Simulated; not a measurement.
# Si2Rb6P4, a composed functional: a self-consistent calculation at fixed positions

Program: an electronic-structure code (development build), plane waves with its own PAW datasets. The cell is a known structure type with other elements put in, at an estimated volume. It was generated, and needn't be a real material.

## Input

Lengths are in Å, energies in eV and positions fractional. Keys for the starting density, mixing and convergence are left out.

```yaml
crystal:
  lattice:
    - [4.87805, 4.722493, 0.0]
    - [4.87805, -4.722493, 0.0]
    - [3.380167, 0.0, -9.026261]
  atoms:
    - { symbol: Si, position: [0.2147, 0.7853, 0.75] }
    - { symbol: Si, position: [0.7853, 0.2147, 0.25] }
    - { symbol: Rb, position: [0.15627, 0.84373, 0.25] }
    - { symbol: Rb, position: [0.84373, 0.15627, 0.75] }
    - { symbol: P, position: [0.09941, 0.65795, 0.64484] }
    - { symbol: P, position: [0.34205, 0.90059, 0.85516] }
    - { symbol: P, position: [0.90059, 0.34205, 0.35516] }
    - { symbol: P, position: [0.65795, 0.09941, 0.14484] }
    - { symbol: Rb, position: [0.34199, 0.24225, 0.4823] }
    - { symbol: Rb, position: [0.75775, 0.65801, 0.0177] }
    - { symbol: Rb, position: [0.65801, 0.75775, 0.5177] }
    - { symbol: Rb, position: [0.24225, 0.34199, 0.9823] }
kpoints:
  mp_grid: { grid: [3, 3, 2], shift: [0.0, 0.0, 0.0] }
magnetization:
  spin_polarized: false
scf:
  occupations: { method: fermi_dirac }
  lower_state_search: "off"
hamiltonian:
  pseudopotentials: { kind: paw }
  xc: { exchange: r2scan, correlation: pbesol }
total_charge: 1
basis:
  ecutwfc: 500
```

## Result

- Free energy: -24042.7899 eV per cell, -2003.5658 eV per atom (its zero depends on the PAW datasets)
- Energy extrapolated to zero smearing: -24042.7161 eV per cell
- Valence electrons: 81
- k-points at the start of the run: 8
- Spin: not polarised

Electrons near each atom are the smooth valence density's integral over a sphere (radii in Å: Si 1.40, Rb 1.40, P 1.39). The spheres may overlap, only waves up to 11 Å⁻¹ are summed, and the values aren't ionic charges.

| Atom | Electrons |
|---|---|
| Si 1 | 4.54 |
| Si 2 | 4.54 |
| Rb 3 | 7.46 |
| Rb 4 | 7.46 |
| P 5 | 4.84 |
| P 6 | 4.84 |
| P 7 | 4.84 |
| P 8 | 4.84 |
| Rb 9 | 7.47 |
| Rb 10 | 7.47 |
| Rb 11 | 7.47 |
| Rb 12 | 7.47 |

Long-wave Fourier components of the smooth valence density, as its integral over the cell times exp(-iG·r), in electrons:

| h k l | d, Å | Re | Im |
|---|---|---|---|
| 0 1 0 | 6.567 | 4.48 | 0.00 |
| 1 0 0 | 6.567 | 4.48 | 0.00 |
| 0 1 1 | 6.090 | -5.02 | 0.00 |
| 1 0 1 | 6.090 | 5.02 | 0.00 |
| 0 1 -1 | 4.769 | 1.00 | 0.00 |
| 1 0 -1 | 4.769 | -1.00 | 0.00 |
| 1 -1 0 | 4.723 | -2.05 | 0.00 |
| 1 1 0 | 4.568 | -3.66 | 0.00 |
| 0 0 2 | 4.513 | 3.64 | 0.00 |
| 0 1 2 | 4.253 | -7.19 | 0.00 |
| 1 0 2 | 4.253 | -7.19 | 0.00 |
| 1 -1 1 | 4.184 | -6.81 | 0.00 |
| 1 -1 -1 | 4.184 | 6.81 | 0.00 |
| 1 1 2 | 3.984 | -24.5 | 0.00 |

This state isn't known to be the ground state.
